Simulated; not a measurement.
# K2OsBr6, a composed functional: a self-consistent calculation at fixed positions

Program: an electronic-structure code (development build), plane waves with its own PAW datasets. The cell is a slab in vacuum. It was generated, and needn't be a real material.

## Input

Lengths are in Å, energies in eV and positions fractional. Keys for the starting density, mixing and convergence are left out.

```yaml
crystal:
  lattice:
    - [7.046759, 0.0, 0.0]
    - [-3.527623, -6.133931, 0.0]
    - [0.0, 0.0, 21.37351189]
  atoms:
    - { symbol: K, position: [0.580423, 0.366066, 0.46857858] }
    - { symbol: K, position: [0.962975, 0.045037, 0.59979015] }
    - { symbol: Os, position: [0.961723, 0.048661, 0.39768851] }
    - { symbol: Br, position: [0.113736, 0.840871, 0.45623505] }
    - { symbol: Br, position: [0.106135, 0.346454, 0.45752679] }
    - { symbol: Br, position: [0.468706, 0.549136, 0.59591236] }
    - { symbol: Br, position: [0.497194, 0.059752, 0.59932765] }
    - { symbol: Br, position: [0.945216, 0.534909, 0.6023115] }
    - { symbol: Br, position: [0.655662, 0.8539, 0.45118115] }
kpoints:
  mp_grid: { grid: [3, 3, 1], shift: [0.5, 0.0, 0.0] }
magnetization:
  spin_polarized: true
scf:
  occupations: { method: gaussian, width: 0.0288 }
hamiltonian:
  pseudopotentials: { kind: paw }
  xc: { exchange: r2scan, correlation: pbe }
efield:
  axis: 3
  dipole_correction: true
basis:
  ecutwfc: 500
```

## Result

- Free energy: -31237.7137 eV per cell, -3470.8571 eV per atom (its zero depends on the PAW datasets)
- Energy extrapolated to zero smearing: -31237.7119 eV per cell
- Valence electrons: 76
- k-points at the start of the run: 5
- Spin: collinear
- Total spin moment of the cell: about 2.0 μB

Electrons near each atom are the smooth valence density's integral over a sphere (radii in Å: K 1.40, Os 1.40, Br 1.40). The spheres may overlap, only waves up to 11 Å⁻¹ are summed, and the values aren't ionic charges. The spin moments are the program's own, from other spheres that don't overlap.

| Atom | Electrons | Spin moment, μB |
|---|---|---|
| K 1 | 7.81 | 0.00 |
| K 2 | 7.79 | 0.00 |
| Os 3 | 14.95 | 0.27 |
| Br 4 | 6.08 | 0.00 |
| Br 5 | 6.32 | 0.01 |
| Br 6 | 5.96 | 0.42 |
| Br 7 | 5.95 | 0.46 |
| Br 8 | 5.93 | 0.49 |
| Br 9 | 6.35 | 0.02 |

Long-wave Fourier components of the smooth valence density, as its integral over the cell times exp(-iG·r), in electrons:

| h k l | d, Å | Re | Im |
|---|---|---|---|
| 0 0 1 | 21.373 | -65.1 | 0.44 |
| 0 0 2 | 10.687 | 37.5 | 1.45 |
| 0 0 3 | 7.125 | -5.74 | -6.30 |
| 0 1 0 | 6.134 | 12.8 | -6.07 |
| 1 -1 0 | 6.112 | 15.9 | 6.40 |
| 1 0 0 | 6.109 | 13.5 | 6.70 |
| 0 1 1 | 5.896 | -11.1 | -1.90 |
| 0 1 -1 | 5.896 | -8.44 | 12.2 |
| 1 -1 1 | 5.877 | -9.41 | -11.7 |
| 1 -1 -1 | 5.877 | -17.1 | 2.40 |
| 1 0 1 | 5.873 | -9.75 | -12.7 |
| 1 0 -1 | 5.873 | -11.0 | 1.67 |
| 0 0 4 | 5.343 | -17.7 | 12.6 |
| 0 1 2 | 5.320 | 4.14 | 7.81 |

This state isn't known to be the ground state.
